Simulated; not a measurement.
# Si2Os6Pb, r2SCAN: a self-consistent calculation at fixed positions

Program: an electronic-structure code (development build), plane waves with its own PAW datasets. The cell is a known structure type with other elements put in, at an estimated volume. It was generated, and needn't be a real material.

## Input

Lengths are in Å, energies in eV and positions fractional. Keys for the starting density, mixing and convergence are left out.

```yaml
crystal:
  lattice:
    - [2.71858479, 4.7087237, 0.0]
    - [-2.71858479, 4.7087237, 0.0]
    - [0.0, 0.0, 5.51619132]
  atoms:
    - { symbol: Si, position: [0.6667, 0.6666, 0.5] }
    - { symbol: Os, position: [0.38, 0.62, 0.29] }
    - { symbol: Os, position: [0.0, 0.38, 0.29] }
    - { symbol: Os, position: [0.62, 0.0, 0.29] }
    - { symbol: Os, position: [0.0, 0.62, 0.71] }
    - { symbol: Os, position: [0.62, 0.38, 0.71] }
    - { symbol: Os, position: [0.38, 0.0, 0.71] }
    - { symbol: Pb, position: [0.0, 0.0, 0.0] }
    - { symbol: Si, position: [0.3333, 0.3334, 0.5] }
kpoints:
  mp_grid: { grid: [4, 4, 3], shift: [0.0, 0.0, 0.5] }
magnetization:
  spin_polarized: false
scf:
  occupations: { method: cold, width: 0.071 }
  lower_state_search: "off"
hamiltonian:
  pseudopotentials: { kind: paw }
  xc: r2scan
basis:
  ecutwfc: 500
```

## Result

- Free energy: -81563.6467 eV per cell, -9062.6274 eV per atom (its zero depends on the PAW datasets)
- Energy extrapolated to zero smearing: -81563.6445 eV per cell
- Valence electrons: 118
- k-points at the start of the run: 17
- Spin: not polarised

Electrons near each atom are the smooth valence density's integral over a sphere (radii in Å: Si 1.40, Os 1.40, Pb 1.40). The spheres may overlap, only waves up to 11 Å⁻¹ are summed, and the values aren't ionic charges.

| Atom | Electrons |
|---|---|
| Si 1 | 7.93 |
| Os 2 | 15.40 |
| Os 3 | 15.40 |
| Os 4 | 15.39 |
| Os 5 | 15.40 |
| Os 6 | 15.40 |
| Os 7 | 15.39 |
| Pb 8 | 12.66 |
| Si 9 | 7.93 |

Long-wave Fourier components of the smooth valence density, as its integral over the cell times exp(-iG·r), in electrons:

| h k l | d, Å | Re | Im |
|---|---|---|---|
| 0 0 1 | 5.516 | -14.4 | 0.00 |
| 0 1 0 | 4.709 | -3.53 | 0.00 |
| 1 0 0 | 4.709 | -3.52 | 0.00 |
| 1 1 0 | 4.709 | -3.52 | 0.00 |
| 0 1 1 | 3.581 | 13.0 | 0.00 |
| 0 1 -1 | 3.581 | 13.0 | 0.00 |
| 1 0 1 | 3.581 | 13.0 | 0.00 |
| 1 0 -1 | 3.581 | 13.0 | 0.00 |
| 1 1 1 | 3.581 | 13.0 | 0.00 |
| 1 1 -1 | 3.581 | 13.0 | 0.00 |
| 0 0 2 | 2.758 | -34.7 | 0.00 |
| 1 2 0 | 2.719 | -14.2 | 0.00 |
| 1 -1 0 | 2.719 | -14.2 | 0.00 |
| 2 1 0 | 2.719 | -14.2 | 0.00 |

This state isn't known to be the ground state.
